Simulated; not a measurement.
# CO4, a composed functional: a self-consistent calculation at fixed positions

Program: an electronic-structure code (development build), plane waves with its own PAW datasets. The system is an isolated atom, molecule or cluster in a periodic box.

## Input

Lengths are in Å, energies in eV and positions fractional. Keys for the starting density, mixing and convergence are left out.

```yaml
crystal:
  lattice:
    - [13.400742, 0.0, 0.0]
    - [0.0, 13.249594, 0.0]
    - [0.0, 0.0, 13.372349]
  atoms:
    - { symbol: C, position: [0.514553951, 0.493400727, 0.497613862] }
    - { symbol: O, position: [0.578253711, 0.573442559, 0.487895412] }
    - { symbol: O, position: [0.537366094, 0.426557441, 0.422641753] }
    - { symbol: O, position: [0.421746289, 0.522979435, 0.490291525] }
    - { symbol: O, position: [0.525138504, 0.429639253, 0.577358247] }
kpoints:
  mp_grid: { grid: [1, 1, 1], shift: [0.0, 0.0, 0.0] }
magnetization:
  spin_polarized: false
scf:
  occupations: { method: gaussian, width: 0.0642 }
  lower_state_search: "off"
hamiltonian:
  pseudopotentials: { kind: paw }
  xc: { exchange: r2scan, correlation: pbe }
basis:
  ecutwfc: 500
```

## Result

- Free energy: -2511.9667 eV per cell, -502.3933 eV per atom (its zero depends on the PAW datasets)
- Energy extrapolated to zero smearing: -2511.9338 eV per cell
- Valence electrons: 28
- k-points at the start of the run: 1
- Spin: not polarised

Electrons near each atom are the smooth valence density's integral over a sphere (radii in Å: C 1.06, O 0.95). The spheres may overlap, only waves up to 11 Å⁻¹ are summed, and the values aren't ionic charges.

| Atom | Electrons |
|---|---|
| C 1 | 6.08 |
| O 2 | 5.59 |
| O 3 | 5.55 |
| O 4 | 5.68 |
| O 5 | 5.57 |

Long-wave Fourier components of the smooth valence density, as its integral over the cell times exp(-iG·r), in electrons:

| h k l | d, Å | Re | Im |
|---|---|---|---|
| 1 0 0 | 13.401 | -25.7 | 2.65 |
| 0 0 1 | 13.372 | -26.0 | -0.87 |
| 0 1 0 | 13.250 | -25.5 | -1.82 |
| 1 0 1 | 9.466 | 24.1 | -1.61 |
| 1 0 -1 | 9.466 | 23.6 | -3.04 |
| 1 1 0 | 9.422 | 23.6 | 0.00 |
| 1 -1 0 | 9.422 | 23.3 | -4.19 |
| 0 1 1 | 9.412 | 24.0 | 1.97 |
| 0 1 -1 | 9.412 | 23.5 | 0.41 |
| 1 1 1 | 7.702 | -22.2 | -0.34 |
| 1 1 -1 | 7.702 | -21.4 | 1.00 |
| 1 -1 1 | 7.702 | -21.7 | 2.69 |
| 1 -1 -1 | 7.702 | -21.7 | 3.91 |
| 2 0 0 | 6.700 | 19.8 | -4.89 |

This state isn't known to be the ground state.
